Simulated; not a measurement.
# RuHf, PBE: a self-consistent calculation at fixed positions

Program: an electronic-structure code (development build), plane waves with its own PAW datasets. The cell is strained, with displaced atoms. It was generated, and needn't be a real material.

## Input

Lengths are in Å, energies in eV and positions fractional. Keys for the starting density, mixing and convergence are left out.

```yaml
crystal:
  lattice:
    - [3.190395, -0.019682, 0.003148]
    - [-0.019682, 3.215651, 0.031586]
    - [0.003148, 0.031586, 3.233673]
  atoms:
    - { symbol: Ru, position: [0.470873, 0.485281, 0.493768] }
    - { symbol: Hf, position: [0.996132, 0.027094, 0.981826] }
kpoints:
  mp_grid: { grid: [6, 6, 6], shift: [0.0, 0.0, 0.5] }
magnetization:
  spin_polarized: false
scf:
  occupations: { method: fermi_dirac }
  lower_state_search: "off"
hamiltonian:
  pseudopotentials: { kind: paw }
  xc: pbe
basis:
  ecutwfc: 420
```

## Result

- Free energy: -21601.4574 eV per cell, -10800.7287 eV per atom (its zero depends on the PAW datasets)
- Energy extrapolated to zero smearing: -21601.4480 eV per cell
- Valence electrons: 42
- k-points at the start of the run: 108
- Spin: not polarised

Electrons near each atom are the smooth valence density's integral over a sphere (radii in Å: Ru 1.40, Hf 1.40). The spheres may overlap, only waves up to 11 Å⁻¹ are summed, and the values aren't ionic charges.

| Atom | Electrons |
|---|---|
| Ru 1 | 15.35 |
| Hf 2 | 24.23 |

Long-wave Fourier components of the smooth valence density, as its integral over the cell times exp(-iG·r), in electrons:

| h k l | d, Å | Re | Im |
|---|---|---|---|
| 0 0 1 | 3.233 | 7.79 | 1.68 |
| 0 1 0 | 3.215 | 7.67 | -4.06 |
| 1 0 0 | 3.190 | 8.03 | -1.44 |
| 0 1 1 | 2.302 | 21.1 | 0.15 |
| 1 -1 0 | 2.279 | 20.7 | 3.32 |
| 1 0 1 | 2.273 | 20.6 | 3.46 |
| 1 0 -1 | 2.268 | 20.7 | -0.24 |
| 0 1 -1 | 2.258 | 20.2 | -3.49 |
| 1 1 0 | 2.251 | 20.2 | -0.11 |
| 1 -1 -1 | 1.873 | 6.10 | 0.64 |
| 1 1 1 | 1.861 | 6.33 | -1.89 |
| 1 -1 1 | 1.852 | 5.59 | 2.71 |
| 1 1 -1 | 1.834 | 5.79 | -3.92 |
| 0 0 2 | 1.617 | 12.4 | 2.32 |

This state isn't known to be the ground state.
